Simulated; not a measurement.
# V3Pb4O12, PBEsol: a self-consistent calculation at fixed positions

Program: an electronic-structure code (development build), plane waves with its own PAW datasets. The cell is a crystal's, with a point defect. It was generated, and needn't be a real material.

## Input

Lengths are in Å, energies in eV and positions fractional. Keys for the starting density, mixing and convergence are left out.

```yaml
crystal:
  lattice:
    - [7.804321, 3.899741, 0.006346]
    - [-0.03191, 7.863302, -0.065305]
    - [0.023965, -0.04013, 4.79113]
  atoms:
    - { symbol: V, position: [0.997623, 0.501005, 0.994005] }
    - { symbol: V, position: [0.505226, 0.242868, 0.986846] }
    - { symbol: V, position: [0.498609, 0.750894, 0.999147] }
    - { symbol: Pb, position: [0.245537, 0.120957, 0.568717] }
    - { symbol: Pb, position: [0.249081, 0.624188, 0.568305] }
    - { symbol: Pb, position: [0.750123, 0.373207, 0.577976] }
    - { symbol: Pb, position: [0.754483, 0.87537, 0.57078] }
    - { symbol: O, position: [0.246246, 0.374305, 0.876634] }
    - { symbol: O, position: [0.256177, 0.871606, 0.868963] }
    - { symbol: O, position: [0.7485, 0.12424, 0.881106] }
    - { symbol: O, position: [0.743931, 0.625129, 0.878462] }
    - { symbol: O, position: [0.003497, 0.247558, 0.884165] }
    - { symbol: O, position: [0.998515, 0.746112, 0.889208] }
    - { symbol: O, position: [0.500973, 0.997115, 0.883527] }
    - { symbol: O, position: [0.504875, 0.497638, 0.885252] }
    - { symbol: O, position: [0.005718, 0.996601, 0.353207] }
    - { symbol: O, position: [0.005799, 0.495297, 0.367564] }
    - { symbol: O, position: [0.497297, 0.249186, 0.354863] }
    - { symbol: O, position: [0.493797, 0.756238, 0.351169] }
kpoints:
  mp_grid: { grid: [3, 3, 4], shift: [0.0, 0.5, 0.0] }
magnetization:
  spin_polarized: false
scf:
  occupations: { method: gaussian, width: 0.2092 }
  lower_state_search: "off"
hamiltonian:
  pseudopotentials: { kind: paw }
  xc: pbesol
basis:
  ecutwfc: 420
```

## Result

- Free energy: -62402.7530 eV per cell, -3284.3554 eV per atom (its zero depends on the PAW datasets)
- Energy extrapolated to zero smearing: -62402.6539 eV per cell
- Valence electrons: 167
- k-points at the start of the run: 19
- Spin: not polarised

Electrons near each atom are the smooth valence density's integral over a sphere (radii in Å: V 1.40, Pb 1.40, O 0.95). The spheres may overlap, only waves up to 11 Å⁻¹ are summed, and the values aren't ionic charges.

| Atom | Electrons |
|---|---|
| V 1 | 12.76 |
| V 2 | 12.83 |
| V 3 | 13.15 |
| Pb 4 | 11.82 |
| Pb 5 | 11.80 |
| Pb 6 | 11.83 |
| Pb 7 | 11.81 |
| O 8 | 5.59 |
| O 9 | 5.48 |
| O 10 | 5.48 |
| O 11 | 5.61 |
| O 12 | 5.46 |
| O 13 | 5.47 |
| O 14 | 5.61 |
| O 15 | 5.60 |
| O 16 | 5.23 |
| O 17 | 5.54 |
| O 18 | 5.54 |
| O 19 | 5.60 |

Long-wave Fourier components of the smooth valence density, as its integral over the cell times exp(-iG·r), in electrons:

| h k l | d, Å | Re | Im |
|---|---|---|---|
| 1 0 0 | 7.820 | -11.2 | -0.17 |
| 0 1 0 | 7.047 | -10.4 | 0.18 |
| 1 1 0 | 7.002 | -11.2 | -0.60 |
| 0 0 1 | 4.790 | 11.8 | 31.8 |
| 1 -1 0 | 4.361 | -11.1 | 0.08 |
| 2 1 0 | 4.329 | -11.7 | 0.64 |
| 1 0 1 | 4.103 | -11.6 | 1.21 |
| 1 0 -1 | 4.067 | -9.70 | 1.80 |
| 0 1 -1 | 3.998 | -10.3 | 0.99 |
| 1 1 -1 | 3.973 | -9.83 | -0.08 |
| 1 1 1 | 3.935 | -9.74 | -0.58 |
| 1 2 0 | 3.931 | 11.6 | -0.18 |
| 0 1 1 | 3.927 | -8.38 | -0.84 |
| 2 0 0 | 3.910 | 11.6 | -1.27 |

This state isn't known to be the ground state.
